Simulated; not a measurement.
# Lu2O6B2, PBE: a self-consistent calculation at fixed positions

Program: an electronic-structure code (development build), plane waves with its own PAW datasets. The cell is strained, with displaced atoms. It was generated, and needn't be a real material.

## Input

Lengths are in Å, energies in eV and positions fractional. Keys for the starting density, mixing and convergence are left out.

```yaml
crystal:
  lattice:
    - [2.461875, 4.219607, 0.008248]
    - [-2.35263, 4.156535, 0.044083]
    - [-2.428443, 1.397702, 5.408032]
  atoms:
    - { symbol: Lu, position: [0.959624, 0.006926, 0.983538] }
    - { symbol: Lu, position: [0.485864, 0.018536, 0.491355] }
    - { symbol: O, position: [0.98381, 0.742807, 0.746603] }
    - { symbol: O, position: [0.265274, 0.227569, 0.73786] }
    - { symbol: O, position: [0.516961, 0.521032, 0.734442] }
    - { symbol: O, position: [0.01347, 0.277217, 0.222135] }
    - { symbol: O, position: [0.701047, 0.862354, 0.214754] }
    - { symbol: O, position: [0.464202, 0.530536, 0.243226] }
    - { symbol: B, position: [0.251919, 0.513326, 0.732883] }
    - { symbol: B, position: [0.705958, 0.539231, 0.226835] }
kpoints:
  mp_grid: { grid: [5, 5, 4], shift: [0.0, 0.5, 0.5] }
magnetization:
  spin_polarized: false
scf:
  occupations: { method: fermi_dirac }
  lower_state_search: "off"
hamiltonian:
  pseudopotentials: { kind: paw }
  xc: pbe
basis:
  ecutwfc: 420
```

## Result

- Free energy: -33194.8192 eV per cell, -3319.4819 eV per atom (its zero depends on the PAW datasets)
- Energy extrapolated to zero smearing: -33194.8192 eV per cell
- Valence electrons: 92
- k-points at the start of the run: 50
- Spin: not polarised

Electrons near each atom are the smooth valence density's integral over a sphere (radii in Å: Lu 1.40, O 0.95, B 1.15). The spheres may overlap, only waves up to 11 Å⁻¹ are summed, and the values aren't ionic charges.

| Atom | Electrons |
|---|---|
| Lu 1 | 23.11 |
| Lu 2 | 23.16 |
| O 3 | 6.05 |
| O 4 | 5.98 |
| O 5 | 6.03 |
| O 6 | 5.87 |
| O 7 | 5.90 |
| O 8 | 6.09 |
| B 9 | 6.58 |
| B 10 | 5.70 |

Long-wave Fourier components of the smooth valence density, as the integral over the cell of the density times exp(-iG·r), in electrons:

| h k l | d, Å | Re | Im |
|---|---|---|---|
| 0 0 1 | 5.381 | 1.35 | 1.27 |
| 1 0 0 | 4.077 | -3.01 | 2.38 |
| 1 1 0 | 4.040 | -2.12 | 5.52 |
| 0 1 1 | 4.016 | 0.08 | 0.63 |
| 1 0 -1 | 3.751 | 28.6 | 3.78 |
| 1 1 1 | 3.736 | 26.8 | 5.60 |
| 0 1 0 | 3.646 | 27.8 | -2.03 |
| 0 1 2 | 2.913 | 41.9 | 2.51 |
| 1 0 1 | 2.907 | 41.7 | 10.9 |
| 1 1 -1 | 2.887 | 40.3 | -0.13 |
| 0 0 2 | 2.690 | 5.13 | -0.73 |
| 1 0 -2 | 2.573 | 0.85 | 1.75 |
| 1 1 2 | 2.572 | -1.17 | 5.73 |
| 0 1 -1 | 2.519 | 1.26 | 2.11 |

This state isn't known to be the ground state.
